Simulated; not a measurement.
# FeCeGe3, a composed functional: a self-consistent calculation at fixed positions

Program: an electronic-structure code (development build), plane waves with its own PAW datasets. The cell is a known structure type with other elements put in, then strained and with its atoms displaced. It was generated, and needn't be a real material.

## Input

Lengths are in Å, energies in eV and positions fractional. Keys for the starting density, mixing and convergence are left out.

```yaml
crystal:
  lattice:
    - [0.051249, 4.390163, -0.044715]
    - [4.377732, 0.051249, 0.034751]
    - [2.174946, 2.271588, -4.901095]
  atoms:
    - { symbol: Fe, position: [0.990017, 0.974583, 0.988731] }
    - { symbol: Ce, position: [0.378073, 0.322517, 0.288249] }
    - { symbol: Ge, position: [0.763113, 0.745999, 0.480663] }
    - { symbol: Ge, position: [0.604252, 0.106808, 0.817409] }
    - { symbol: Ge, position: [0.064117, 0.631599, 0.813066] }
kpoints:
  mp_grid: { grid: [5, 5, 4], shift: [0.5, 0.5, 0.5] }
magnetization:
  spin_polarized: false
scf:
  occupations: { method: fermi_dirac }
  lower_state_search: standard
hamiltonian:
  pseudopotentials: { kind: paw }
  xc: { exchange: r2scan, correlation: pbe }
basis:
  ecutwfc: 500
```

## Result

- Free energy: -23982.0750 eV per cell, -4796.4150 eV per atom (its zero depends on the PAW datasets)
- Energy extrapolated to zero smearing: -23981.9828 eV per cell
- Valence electrons: 70
- k-points at the start of the run: 50
- Spin: not polarised

Electrons near each atom are the smooth valence density's integral over a sphere (radii in Å: Fe 1.40, Ce 1.40, Ge 1.40). The spheres may overlap, only waves up to 11 Å⁻¹ are summed, and the values aren't ionic charges.

| Atom | Electrons |
|---|---|
| Fe 1 | 16.27 |
| Ce 2 | 9.26 |
| Ge 3 | 13.04 |
| Ge 4 | 13.15 |
| Ge 5 | 13.33 |

Long-wave Fourier components of the smooth valence density, as the integral over the cell of the density times exp(-iG·r), in electrons:

| h k l | d, Å | Re | Im |
|---|---|---|---|
| 0 0 1 | 4.895 | 9.75 | 13.6 |
| 1 0 1 | 4.036 | 8.41 | -1.02 |
| 0 1 0 | 4.020 | 11.1 | 8.50 |
| 1 0 0 | 3.974 | 10.7 | 9.72 |
| 0 1 1 | 3.971 | 8.82 | -2.41 |
| 1 1 1 | 3.136 | 6.33 | 6.78 |
| 1 -1 0 | 3.063 | 6.92 | -8.03 |
| 1 0 2 | 2.645 | 9.64 | 11.4 |
| 1 1 2 | 2.644 | -8.51 | -16.7 |
| 1 1 0 | 2.637 | -4.83 | 23.3 |
| 0 1 -1 | 2.637 | 14.6 | -9.26 |
| 1 -1 1 | 2.627 | -3.58 | -20.4 |
| 0 1 2 | 2.596 | 9.42 | 13.7 |
| 1 0 -1 | 2.593 | 13.4 | -10.8 |

This state isn't known to be the ground state. Spin polarisation was switched off, and a magnetic state may lie much lower.
